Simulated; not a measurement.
# Fe4O4Cl4, a composed functional: a self-consistent calculation at fixed positions

Program: an electronic-structure code (development build), plane waves with its own PAW datasets. The cell is strained, with displaced atoms. It was generated, and needn't be a real material.

## Input

Lengths are in Å, energies in eV and positions fractional. Keys for the starting density, mixing and convergence are left out.

```yaml
crystal:
  lattice:
    - [3.736619, 0.003552, -0.015739]
    - [-0.006321, 7.920265, 3.269197]
    - [-0.027701, 0.009268, 6.516065]
  atoms:
    - { symbol: Fe, position: [0.028816, 0.094817, 0.205513] }
    - { symbol: Fe, position: [0.964456, 0.068352, 0.696077] }
    - { symbol: Fe, position: [0.501256, 0.907386, 0.012246] }
    - { symbol: Fe, position: [0.515137, 0.89741, 0.563277] }
    - { symbol: O, position: [0.00332, 0.897287, 0.033936] }
    - { symbol: O, position: [0.001758, 0.915653, 0.567014] }
    - { symbol: O, position: [0.52448, 0.077344, 0.18538] }
    - { symbol: O, position: [0.498384, 0.097592, 0.7359] }
    - { symbol: Cl, position: [0.021478, 0.299634, 0.345614] }
    - { symbol: Cl, position: [0.985395, 0.308692, 0.874396] }
    - { symbol: Cl, position: [0.506887, 0.697219, 0.396325] }
    - { symbol: Cl, position: [0.54782, 0.67837, 0.862803] }
kpoints:
  mp_grid: { grid: [5, 3, 3], shift: [0.0, 0.0, 0.0] }
magnetization:
  spin_polarized: false
scf:
  occupations: { method: fermi_dirac }
  lower_state_search: "off"
hamiltonian:
  pseudopotentials: { kind: paw }
  xc: { exchange: { rpbe: 0.34, rpw86: 0.66 }, correlation: pbe }
basis:
  ecutwfc: 420
```

## Result

- Free energy: -24644.1445 eV per cell, -2053.6787 eV per atom (its zero depends on the PAW datasets)
- Energy extrapolated to zero smearing: -24643.8835 eV per cell
- Valence electrons: 116
- k-points at the start of the run: 23
- Spin: not polarised

Electrons near each atom are the smooth valence density's integral over a sphere (radii in Å: Fe 1.40, O 0.95, Cl 1.28). The spheres may overlap, only waves up to 11 Å⁻¹ are summed, and the values aren't ionic charges.

| Atom | Electrons |
|---|---|
| Fe 1 | 16.14 |
| Fe 2 | 16.52 |
| Fe 3 | 16.30 |
| Fe 4 | 16.30 |
| O 5 | 5.64 |
| O 6 | 5.74 |
| O 7 | 5.62 |
| O 8 | 5.66 |
| Cl 9 | 6.19 |
| Cl 10 | 6.18 |
| Cl 11 | 6.16 |
| Cl 12 | 6.23 |

Long-wave Fourier components of the smooth valence density, as its integral over the cell times exp(-iG·r), in electrons:

| h k l | d, Å | Re | Im |
|---|---|---|---|
| 0 1 0 | 7.916 | 60.8 | 2.70 |
| 0 1 1 | 6.032 | -4.62 | 2.55 |
| 0 0 1 | 6.019 | 2.34 | 5.98 |
| 0 2 1 | 4.107 | -3.94 | 5.37 |
| 0 1 -1 | 4.095 | 6.34 | -6.02 |
| 0 2 0 | 3.958 | 16.0 | 2.17 |
| 1 0 0 | 3.736 | -0.26 | 3.68 |
| 1 1 0 | 3.381 | -0.86 | -28.3 |
| 1 -1 0 | 3.377 | 2.85 | 31.5 |
| 0 1 2 | 3.258 | -0.06 | -2.95 |
| 1 0 -1 | 3.187 | 4.19 | 3.26 |
| 1 -1 -1 | 3.187 | -1.15 | -1.02 |
| 1 1 1 | 3.166 | -7.31 | -0.43 |
| 1 0 1 | 3.163 | -6.94 | -5.35 |

This state isn't known to be the ground state.
